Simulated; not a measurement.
# BaGaHSn, PBE: a self-consistent calculation at fixed positions

Program: an electronic-structure code (development build), plane waves with its own PAW datasets. The cell is strained, with displaced atoms. It was generated, and needn't be a real material.

## Input

Lengths are in Å, energies in eV and positions fractional. Keys for the starting density, mixing and convergence are left out.

```yaml
crystal:
  lattice:
    - [4.313056, -0.090354, -0.032528]
    - [-2.234777, 4.047906, 0.118345]
    - [-0.037801, 0.136979, 5.15938]
  atoms:
    - { symbol: Ba, position: [0.004251, 0.006809, 0.995338] }
    - { symbol: Ga, position: [0.682582, 0.347645, 0.560424] }
    - { symbol: H, position: [0.68591, 0.345324, 0.866473] }
    - { symbol: Sn, position: [0.323388, 0.672817, 0.448854] }
kpoints:
  mp_grid: { grid: [5, 5, 4], shift: [0.5, 0.0, 0.5] }
magnetization:
  spin_polarized: false
scf:
  occupations: { method: fermi_dirac }
  lower_state_search: "off"
hamiltonian:
  pseudopotentials: { kind: paw }
  xc: pbe
basis:
  ecutwfc: 420
```

## Result

- Free energy: -15774.2453 eV per cell, -3943.5613 eV per atom (its zero depends on the PAW datasets)
- Energy extrapolated to zero smearing: -15774.2432 eV per cell
- Valence electrons: 38
- k-points at the start of the run: 50
- Spin: not polarised

Electrons near each atom are the smooth valence density's integral over a sphere (radii in Å: Ba 1.40, Ga 1.40, H 0.66, Sn 1.40). The spheres may overlap, only waves up to 11 Å⁻¹ are summed, and the values aren't ionic charges.

| Atom | Electrons |
|---|---|
| Ba 1 | 7.39 |
| Ga 2 | 12.33 |
| H 3 | 0.71 |
| Sn 4 | 12.46 |

Long-wave Fourier components of the smooth valence density, as its integral over the cell times exp(-iG·r), in electrons:

| h k l | d, Å | Re | Im |
|---|---|---|---|
| 0 0 1 | 5.154 | -14.0 | 1.41 |
| 0 1 0 | 3.996 | -6.00 | -0.43 |
| 1 -1 0 | 3.859 | -6.51 | -1.37 |
| 1 0 0 | 3.732 | -4.05 | 1.12 |
| 0 1 1 | 3.240 | 18.4 | -1.64 |
| 1 -1 -1 | 3.145 | 6.91 | 0.90 |
| 0 1 -1 | 3.082 | 6.28 | 0.36 |
| 1 0 1 | 3.041 | 4.33 | -0.71 |
| 1 -1 1 | 3.036 | 17.6 | 0.27 |
| 1 0 -1 | 3.005 | 16.0 | -0.10 |
| 0 0 2 | 2.577 | 14.0 | -0.72 |
| 1 -2 0 | 2.308 | 16.2 | 1.60 |
| 1 1 0 | 2.227 | 15.4 | -1.49 |
| 0 1 2 | 2.218 | -10.6 | 0.81 |

This state isn't known to be the ground state.
